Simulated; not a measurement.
# Yb2Si2O7, a composed functional: a self-consistent calculation at fixed positions

Program: an electronic-structure code (development build), plane waves with its own PAW datasets. The cell is strained, with displaced atoms. It was generated, and needn't be a real material.

## Input

Lengths are in Å, energies in eV and positions fractional. Keys for the starting density, mixing and convergence are left out.

```yaml
crystal:
  lattice:
    - [3.340313, 4.483105, -0.010971]
    - [3.474243, -4.585752, 0.053139]
    - [0.960757, 0.018314, -4.49902]
  atoms:
    - { symbol: Yb, position: [0.293293, 0.717606, 0.995245] }
    - { symbol: Yb, position: [0.690019, 0.318579, 0.998397] }
    - { symbol: Si, position: [0.230606, 0.229506, 0.590082] }
    - { symbol: Si, position: [0.758689, 0.763083, 0.404318] }
    - { symbol: O, position: [0.00428, 0.998561, 0.50761] }
    - { symbol: O, position: [0.37472, 0.393608, 0.273125] }
    - { symbol: O, position: [0.622655, 0.615618, 0.722106] }
    - { symbol: O, position: [0.36884, 0.080814, 0.783558] }
    - { symbol: O, position: [0.902266, 0.613358, 0.23091] }
    - { symbol: O, position: [0.613121, 0.927821, 0.205724] }
    - { symbol: O, position: [0.0805, 0.39596, 0.779561] }
kpoints:
  mp_grid: { grid: [4, 4, 4], shift: [0.5, 0.0, 0.5] }
magnetization:
  spin_polarized: false
scf:
  occupations: { method: fermi_dirac, width: 0.1253 }
  lower_state_search: "off"
hamiltonian:
  pseudopotentials: { kind: paw }
  xc: { exchange: b88, correlation: lyp }
basis:
  ecutwfc: 420
```

## Result

- Free energy: -32915.7792 eV per cell, -2992.3436 eV per atom (its zero depends on the PAW datasets)
- Energy extrapolated to zero smearing: -32915.3898 eV per cell
- Valence electrons: 98
- k-points at the start of the run: 32
- Spin: not polarised

Electrons near each atom are the smooth valence density's integral over a sphere (radii in Å: Yb 1.40, Si 1.40, O 0.95). The spheres may overlap, only waves up to 11 Å⁻¹ are summed, and the values aren't ionic charges.

| Atom | Electrons |
|---|---|
| Yb 1 | 22.14 |
| Yb 2 | 22.18 |
| Si 3 | 7.06 |
| Si 4 | 7.01 |
| O 5 | 5.85 |
| O 6 | 5.88 |
| O 7 | 5.92 |
| O 8 | 5.93 |
| O 9 | 5.95 |
| O 10 | 5.83 |
| O 11 | 5.83 |

Long-wave Fourier components of the smooth valence density, as its integral over the cell times exp(-iG·r), in electrons:

| h k l | d, Å | Re | Im |
|---|---|---|---|
| 0 1 0 | 5.457 | -14.1 | 1.75 |
| 1 0 0 | 5.292 | -13.6 | -0.83 |
| 1 -1 0 | 4.533 | -17.6 | -5.51 |
| 0 0 1 | 4.505 | 33.0 | 1.00 |
| 0 1 1 | 3.779 | -8.73 | 1.16 |
| 1 0 1 | 3.759 | -9.14 | 0.11 |
| 1 1 0 | 3.335 | 18.9 | -2.89 |
| 0 1 -1 | 3.233 | -18.4 | 0.86 |
| 1 -1 1 | 3.218 | -35.6 | -4.26 |
| 1 0 -1 | 3.175 | -21.2 | -1.02 |
| 1 -1 -1 | 3.173 | -36.3 | -3.47 |
| 1 1 1 | 2.986 | 38.6 | -0.91 |
| 1 -2 0 | 2.786 | 20.3 | 6.21 |
| 0 2 0 | 2.728 | -13.0 | 5.06 |

This state isn't known to be the ground state.
